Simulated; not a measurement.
# CNb, PBE +U with spin-orbit coupling: a self-consistent calculation at fixed positions

Program: an electronic-structure code (development build), plane waves with its own PAW datasets. The cell is a crystal's, with a point defect. It was generated, and needn't be a real material.

## Input

Lengths are in Å, energies in eV and positions fractional. Keys for the starting density, mixing and convergence are left out.

```yaml
crystal:
  lattice:
    - [0.019089, 2.146815, 2.139524]
    - [2.121882, 0.038486, 2.120127]
    - [2.143031, 2.148566, 0.017338]
  atoms:
    - { symbol: C, position: [0.950571, 0.000898, 0.978244] }
    - { symbol: Nb, position: [0.50546, 0.470792, 0.495642], spin: 1, spin_axis: [0.70618, 0.70801, 0.00571] }
kpoints:
  mp_grid: { grid: [7, 7, 7], shift: [0.5, 0.5, 0.5] }
magnetization:
  noncollinear: true
  spin_orbit: true
scf:
  occupations: { method: fermi_dirac }
hamiltonian:
  pseudopotentials: { kind: paw_fr }
  xc: pbe
  hubbard:
    projectors: all-electron-ortho-atomic
    sites: [{ species: Nb, l: d, u_eff: 0.75 }]
basis:
  ecutwfc: 420
```

## Result

- Free energy: -4803.5295 eV per cell, -2401.7648 eV per atom (its zero depends on the PAW datasets)
- Energy extrapolated to zero smearing: -4803.5183 eV per cell
- Valence electrons: 17
- k-points at the start of the run: 343
- Spin: spinor wavefunctions, with every site's spin moment under 0.01 μB

Electrons near each atom are the smooth valence density's integral over a sphere (radii in Å: C 1.06, Nb 1.40). The spheres may overlap, only waves up to 11 Å⁻¹ are summed, and the values aren't ionic charges.

| Atom | Electrons |
|---|---|
| C 1 | 4.35 |
| Nb 2 | 12.36 |

Eigenvalues of the Hubbard occupation matrices (spin and orbital together):

- Nb 2 4d: 0.39 0.39 0.39 0.39 0.40 0.40 0.43 0.43 0.44 0.44

Long-wave Fourier components of the smooth valence density, as its integral over the cell times exp(-iG·r), in electrons:

| h k l | d, Å | Re | Im |
|---|---|---|---|
| 1 1 1 | 2.482 | -3.53 | -0.10 |
| 0 0 1 | 2.455 | -3.39 | 0.12 |
| 1 0 0 | 2.452 | -3.46 | 0.78 |
| 0 1 0 | 2.422 | -3.22 | -0.97 |
| 1 0 1 | 2.128 | 5.50 | 0.63 |
| 0 1 1 | 2.123 | 5.53 | 1.06 |
| 1 1 0 | 2.121 | 5.50 | 1.06 |
| 1 1 2 | 1.517 | 2.21 | 0.68 |
| 2 1 1 | 1.515 | 2.17 | 0.64 |
| 1 0 -1 | 1.501 | 2.27 | -0.01 |
| 1 2 1 | 1.499 | 2.11 | 0.84 |
| 0 1 -1 | 1.489 | 2.17 | 0.18 |
| 1 -1 0 | 1.489 | 2.14 | -0.19 |
| 2 1 2 | 1.295 | -0.88 | -0.02 |

This state isn't known to be the ground state.
